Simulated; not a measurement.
# O8As4Rb4, a composed functional: a self-consistent calculation at fixed positions

Program: an electronic-structure code (development build), plane waves with its own PAW datasets. The cell is a slab in vacuum. It was generated, and needn't be a real material.

## Input

Lengths are in Å, energies in eV and positions fractional. Keys for the starting density, mixing and convergence are left out.

```yaml
crystal:
  lattice:
    - [7.305728, 0.0, 0.0]
    - [0.015121, -5.489707, 0.0]
    - [0.0, 0.0, 17.140612]
  atoms:
    - { symbol: O, position: [0.271397, 0.250571, 0.0217] }
    - { symbol: O, position: [0.754483, 0.71311, 0.414812] }
    - { symbol: O, position: [0.271204, 0.722636, 0.19993] }
    - { symbol: O, position: [0.750333, 0.224539, 0.240473] }
    - { symbol: As, position: [0.156797, 0.216066, 0.376648] }
    - { symbol: As, position: [0.856936, 0.739973, 0.060403] }
    - { symbol: As, position: [0.159844, 0.726407, 0.276421] }
    - { symbol: As, position: [0.866307, 0.234873, 0.156691] }
    - { symbol: Rb, position: [0.361875, 0.21967, 0.170581] }
    - { symbol: Rb, position: [0.650814, 0.734808, 0.26489] }
    - { symbol: Rb, position: [0.360356, 0.748708, 0.045227] }
    - { symbol: Rb, position: [0.648722, 0.207097, 0.392602] }
    - { symbol: O, position: [0.280938, 0.962248, 0.32411] }
    - { symbol: O, position: [0.739366, 0.503013, 0.111795] }
    - { symbol: O, position: [0.735484, 0.983283, 0.107227] }
    - { symbol: O, position: [0.275026, 0.476278, 0.330395] }
kpoints:
  mp_grid: { grid: [3, 4, 1], shift: [0.0, 0.0, 0.0] }
magnetization:
  spin_polarized: false
scf:
  occupations: { method: gaussian, width: 0.0728 }
  lower_state_search: "off"
hamiltonian:
  pseudopotentials: { kind: paw }
  xc:
    exchange: { pbe: { weight: 1.0, kappa: 0.567, mu: 0.235 } }
    correlation: pbe
basis:
  ecutwfc: 420
```

## Result

- Free energy: -37046.3016 eV per cell, -2315.3939 eV per atom (its zero depends on the PAW datasets)
- Energy extrapolated to zero smearing: -37046.2550 eV per cell
- Valence electrons: 144
- k-points at the start of the run: 7
- Spin: not polarised

Electrons near each atom are the smooth valence density's integral over a sphere (radii in Å: O 0.95, As 1.40, Rb 1.40). The spheres may overlap, only waves up to 11 Å⁻¹ are summed, and the values aren't ionic charges.

| Atom | Electrons |
|---|---|
| O 1 | 5.34 |
| O 2 | 5.32 |
| O 3 | 5.94 |
| O 4 | 5.75 |
| As 5 | 14.22 |
| As 6 | 14.59 |
| As 7 | 16.06 |
| As 8 | 15.11 |
| Rb 9 | 7.50 |
| Rb 10 | 7.51 |
| Rb 11 | 7.47 |
| Rb 12 | 7.47 |
| O 13 | 5.75 |
| O 14 | 5.72 |
| O 15 | 5.73 |
| O 16 | 5.70 |

Long-wave Fourier components of the smooth valence density, as its integral over the cell times exp(-iG·r), in electrons:

| h k l | d, Å | Re | Im |
|---|---|---|---|
| 0 0 1 | 17.141 | 20.4 | -100 |
| 0 0 2 | 8.570 | -18.2 | -7.99 |
| 1 0 0 | 7.306 | 9.51 | -1.20 |
| 1 0 1 | 6.721 | -1.52 | 6.19 |
| 1 0 -1 | 6.721 | 6.09 | 20.7 |
| 0 0 3 | 5.713 | 16.2 | -24.3 |
| 1 0 2 | 5.560 | 25.8 | 9.61 |
| 1 0 -2 | 5.560 | -28.2 | 14.8 |
| 0 1 0 | 5.490 | 2.06 | 1.56 |
| 0 1 1 | 5.228 | -1.93 | 8.79 |
| 0 1 -1 | 5.228 | -0.58 | 11.8 |
| 0 1 2 | 4.623 | 5.05 | 2.20 |
| 0 1 -2 | 4.623 | -4.53 | -0.02 |
| 1 0 3 | 4.501 | 20.0 | -32.9 |

This state isn't known to be the ground state.
